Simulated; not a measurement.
# Ga2P2, r2SCAN: a self-consistent calculation at fixed positions

Program: an electronic-structure code (development build), plane waves with its own PAW datasets. The cell is a known structure type with other elements put in, at an estimated volume. It was generated, and needn't be a real material.

## Input

Lengths are in Å, energies in eV and positions fractional. Keys for the starting density, mixing and convergence are left out.

```yaml
crystal:
  lattice:
    - [0.0, 3.36789, 0.0]
    - [3.36789, 0.0, 0.0]
    - [1.683945, 1.683945, -5.7598]
  atoms:
    - { symbol: Ga, position: [0.0, 0.0, 0.0] }
    - { symbol: Ga, position: [0.75, 0.25, 0.5] }
    - { symbol: P, position: [0.5, 0.5, 0.0] }
    - { symbol: P, position: [0.25, 0.75, 0.5] }
kpoints:
  mp_grid: { grid: [6, 6, 3], shift: [0.0, 0.0, 0.5] }
magnetization:
  spin_polarized: false
scf:
  occupations: { method: fermi_dirac }
  lower_state_search: "off"
hamiltonian:
  pseudopotentials: { kind: paw }
  xc: r2scan
basis:
  ecutwfc: 500
```

## Result

- Free energy: -9097.4359 eV per cell, -2274.3590 eV per atom (its zero depends on the PAW datasets)
- Energy extrapolated to zero smearing: -9097.4044 eV per cell
- Valence electrons: 36
- k-points at the start of the run: 34
- Spin: not polarised

Electrons near each atom are the smooth valence density's integral over a sphere (radii in Å: Ga 1.40, P 1.39). The spheres may overlap, only waves up to 11 Å⁻¹ are summed, and the values aren't ionic charges.

| Atom | Electrons |
|---|---|
| Ga 1 | 12.26 |
| Ga 2 | 12.26 |
| P 3 | 4.71 |
| P 4 | 4.71 |

Long-wave Fourier components of the smooth valence density, as its integral over the cell times exp(-iG·r), in electrons:

| h k l | d, Å | Re | Im |
|---|---|---|---|
| 0 1 0 | 3.233 | 7.29 | -7.29 |
| 0 1 1 | 3.233 | 7.29 | 7.29 |
| 1 0 0 | 3.233 | 7.29 | 7.29 |
| 1 0 1 | 3.233 | 7.29 | -7.29 |
| 0 0 2 | 2.880 | 21.1 | 0.00 |
| 0 1 2 | 2.532 | 7.10 | -7.10 |
| 0 1 -1 | 2.532 | 7.10 | 7.10 |
| 1 0 2 | 2.532 | 7.10 | 7.10 |
| 1 0 -1 | 2.532 | 7.10 | -7.10 |
| 1 1 0 | 2.201 | 16.0 | 0.00 |
| 1 1 2 | 2.201 | 16.0 | 0.00 |
| 1 -1 1 | 2.201 | 16.0 | 0.00 |
| 1 -1 -1 | 2.201 | 16.0 | 0.00 |
| 0 1 3 | 1.902 | 6.57 | 6.57 |

This state isn't known to be the ground state.
